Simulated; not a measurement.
# Zn2As2Ca, r2SCAN: a self-consistent calculation at fixed positions

Program: an electronic-structure code (development build), plane waves with its own PAW datasets. The cell is a known structure type with other elements put in, at an estimated volume. It was generated, and needn't be a real material.

## Input

Lengths are in Å, energies in eV and positions fractional. Keys for the starting density, mixing and convergence are left out.

```yaml
crystal:
  lattice:
    - [2.088603, 3.617566, 0.0]
    - [-2.088603, 3.617566, 0.0]
    - [0.0, 0.0, 7.071664]
  atoms:
    - { symbol: Zn, position: [0.3333, 0.3334, 0.6318] }
    - { symbol: Zn, position: [0.6667, 0.6666, 0.3682] }
    - { symbol: As, position: [0.3333, 0.3334, 0.2606] }
    - { symbol: As, position: [0.6667, 0.6666, 0.7394] }
    - { symbol: Ca, position: [0.0, 0.0, 0.0] }
kpoints:
  mp_grid: { grid: [5, 5, 3], shift: [0.0, 0.0, 0.0] }
magnetization:
  spin_polarized: false
scf:
  occupations: { method: tetrahedron }
  lower_state_search: "off"
hamiltonian:
  pseudopotentials: { kind: paw }
  xc: r2scan
basis:
  ecutwfc: 500
```

## Result

- Free energy: -18206.1464 eV per cell, -3641.2293 eV per atom (its zero depends on the PAW datasets)
- Valence electrons: 64
- k-points at the start of the run: 24
- Spin: not polarised

Electrons near each atom are the smooth valence density's integral over a sphere (radii in Å: Zn 1.40, As 1.40, Ca 1.40). The spheres may overlap, only waves up to 11 Å⁻¹ are summed, and the values aren't ionic charges.

| Atom | Electrons |
|---|---|
| Zn 1 | 11.26 |
| Zn 2 | 11.26 |
| As 3 | 14.32 |
| As 4 | 14.32 |
| Ca 5 | 8.37 |

Long-wave Fourier components of the smooth valence density, as its integral over the cell times exp(-iG·r), in electrons:

| h k l | d, Å | Re | Im |
|---|---|---|---|
| 0 0 1 | 7.072 | -8.16 | 0.00 |
| 0 1 0 | 3.618 | -14.2 | 0.00 |
| 1 1 0 | 3.618 | -14.1 | 0.00 |
| 1 0 0 | 3.618 | -14.1 | 0.00 |
| 0 0 2 | 3.536 | -17.4 | 0.00 |
| 0 1 1 | 3.221 | 5.33 | 0.00 |
| 0 1 -1 | 3.221 | 19.7 | 0.00 |
| 1 1 1 | 3.221 | 19.6 | 0.00 |
| 1 1 -1 | 3.221 | 5.31 | 0.00 |
| 1 0 1 | 3.221 | 5.31 | 0.00 |
| 1 0 -1 | 3.221 | 19.6 | 0.00 |
| 0 1 2 | 2.529 | 3.15 | 0.00 |
| 0 1 -2 | 2.529 | 25.4 | 0.00 |
| 1 0 2 | 2.529 | 3.13 | 0.00 |

This state isn't known to be the ground state.
